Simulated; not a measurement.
# Al2B2O6, a composed functional: a self-consistent calculation at fixed positions

Program: an electronic-structure code (development build), plane waves with its own PAW datasets. The cell matches entry 9011183 of the Crystallography Open Database, at 1.005 times its volume per atom.

## Input

Lengths are in Å, energies in eV and positions fractional. Keys for the starting density, mixing and convergence are left out.

```yaml
crystal:
  lattice:
    - [2.23568761, 1.29077678, 4.58944524]
    - [-2.23568761, 1.29077678, 4.58944524]
    - [0.0, -2.58155356, 4.58944524]
  atoms:
    - { symbol: Al, position: [0.0, 0.0, 0.0] }
    - { symbol: Al, position: [0.5, 0.5, 0.5] }
    - { symbol: B, position: [0.25, 0.25, 0.25] }
    - { symbol: B, position: [0.75, 0.75, 0.75] }
    - { symbol: O, position: [0.94064, 0.55936, 0.25] }
    - { symbol: O, position: [0.25, 0.94064, 0.55936] }
    - { symbol: O, position: [0.55936, 0.25, 0.94064] }
    - { symbol: O, position: [0.05936, 0.44064, 0.75] }
    - { symbol: O, position: [0.75, 0.05936, 0.44064] }
    - { symbol: O, position: [0.44064, 0.75, 0.05936] }
kpoints:
  mp_grid: { grid: [5, 5, 5], shift: [0.0, 0.0, 0.0] }
magnetization:
  spin_polarized: false
scf:
  occupations: { method: gaussian, width: 0.1175 }
  lower_state_search: "off"
hamiltonian:
  pseudopotentials: { kind: paw }
  xc:
    exchange: { pbe: { weight: 1.0, kappa: 1.072, mu: 0.1439 } }
    correlation: lyp
basis:
  ecutwfc: 420
```

## Result

- Free energy: -4748.3356 eV per cell, -474.8336 eV per atom (its zero depends on the PAW datasets)
- Energy extrapolated to zero smearing: -4748.3356 eV per cell
- Valence electrons: 48
- k-points at the start of the run: 19
- Spin: not polarised

Electrons near each atom are the smooth valence density's integral over a sphere (radii in Å: Al 1.40, B 1.15, O 0.95). The spheres may overlap, only waves up to 11 Å⁻¹ are summed, and the values aren't ionic charges.

| Atom | Electrons |
|---|---|
| Al 1 | 3.55 |
| Al 2 | 3.55 |
| B 3 | 5.26 |
| B 4 | 5.26 |
| O 5 | 5.98 |
| O 6 | 5.98 |
| O 7 | 5.98 |
| O 8 | 5.98 |
| O 9 | 5.98 |
| O 10 | 5.98 |

Long-wave Fourier components of the smooth valence density, as its integral over the cell times exp(-iG·r), in electrons:

| h k l | d, Å | Re | Im |
|---|---|---|---|
| 0 1 1 | 3.375 | -4.03 | 0.00 |
| 1 0 1 | 3.375 | -4.03 | 0.00 |
| 1 1 0 | 3.375 | -4.03 | 0.00 |
| 1 1 2 | 2.573 | 4.31 | 0.00 |
| 1 2 1 | 2.573 | 4.31 | 0.00 |
| 2 1 1 | 2.573 | 4.31 | 0.00 |
| 2 2 2 | 2.295 | -23.3 | 0.00 |
| 0 1 -1 | 2.236 | -9.09 | 0.00 |
| 1 0 -1 | 2.236 | -9.09 | 0.00 |
| 1 -1 0 | 2.236 | -9.09 | 0.00 |
| 0 1 2 | 2.010 | 15.8 | 0.00 |
| 1 0 2 | 2.010 | -15.8 | 0.00 |
| 0 2 1 | 2.010 | -15.8 | 0.00 |
| 2 0 1 | 2.010 | 15.8 | 0.00 |

This state isn't known to be the ground state.
